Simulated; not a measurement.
# B2TmRu, a composed functional: a self-consistent calculation at fixed positions

Program: an electronic-structure code (development build), plane waves with its own PAW datasets. The cell is a known structure type with other elements put in, at an estimated volume. It was generated, and needn't be a real material.

## Input

Lengths are in Å, energies in eV and positions fractional. Keys for the starting density, mixing and convergence are left out.

```yaml
crystal:
  lattice:
    - [0.0, 2.878412, 2.878412]
    - [2.878412, 0.0, 2.878412]
    - [2.878412, 2.878412, 0.0]
  atoms:
    - { symbol: B, position: [0.25, 0.25, 0.25] }
    - { symbol: B, position: [0.75, 0.75, 0.75] }
    - { symbol: Tm, position: [0.5, 0.5, 0.5] }
    - { symbol: Ru, position: [0.0, 0.0, 0.0] }
kpoints:
  mp_grid: { grid: [5, 5, 5], shift: [0.0, 0.0, 0.0] }
magnetization:
  spin_polarized: false
scf:
  occupations: { method: fermi_dirac }
  lower_state_search: "off"
hamiltonian:
  pseudopotentials: { kind: paw }
  xc:
    exchange: { pbe: { weight: 1.0, kappa: 0.713, mu: 0.1448 } }
    correlation: pbe
basis:
  ecutwfc: 420
```

## Result

- Free energy: -18938.6334 eV per cell, -4734.6584 eV per atom (its zero depends on the PAW datasets)
- Energy extrapolated to zero smearing: -18938.4643 eV per cell
- Valence electrons: 45
- k-points at the start of the run: 10
- Spin: not polarised

Electrons near each atom are the smooth valence density's integral over a sphere (radii in Å: B 1.15, Tm 1.40, Ru 1.40). The spheres may overlap, only waves up to 11 Å⁻¹ are summed, and the values aren't ionic charges.

| Atom | Electrons |
|---|---|
| B 1 | 2.64 |
| B 2 | 2.64 |
| Tm 3 | 21.40 |
| Ru 4 | 15.20 |

Long-wave Fourier components of the smooth valence density, as the integral over the cell of the density times exp(-iG·r), in electrons:

| h k l | d, Å | Re | Im |
|---|---|---|---|
| 0 1 0 | 3.324 | -6.17 | 0.00 |
| 1 0 0 | 3.324 | -6.17 | 0.00 |
| 0 0 1 | 3.324 | -6.17 | 0.00 |
| 1 1 1 | 3.324 | -6.17 | 0.00 |
| 0 1 1 | 2.878 | 22.1 | 0.00 |
| 1 0 1 | 2.878 | 22.1 | 0.00 |
| 1 1 0 | 2.878 | 22.1 | 0.00 |
| 0 1 -1 | 2.035 | 18.4 | 0.00 |
| 1 0 -1 | 2.035 | 18.4 | 0.00 |
| 1 1 2 | 2.035 | 18.4 | 0.00 |
| 1 2 1 | 2.035 | 18.4 | 0.00 |
| 1 -1 0 | 2.035 | 18.4 | 0.00 |
| 2 1 1 | 2.035 | 18.4 | 0.00 |
| 0 1 2 | 1.736 | -5.47 | 0.00 |

This state isn't known to be the ground state. Spin polarisation was switched off, and a magnetic state may lie much lower.
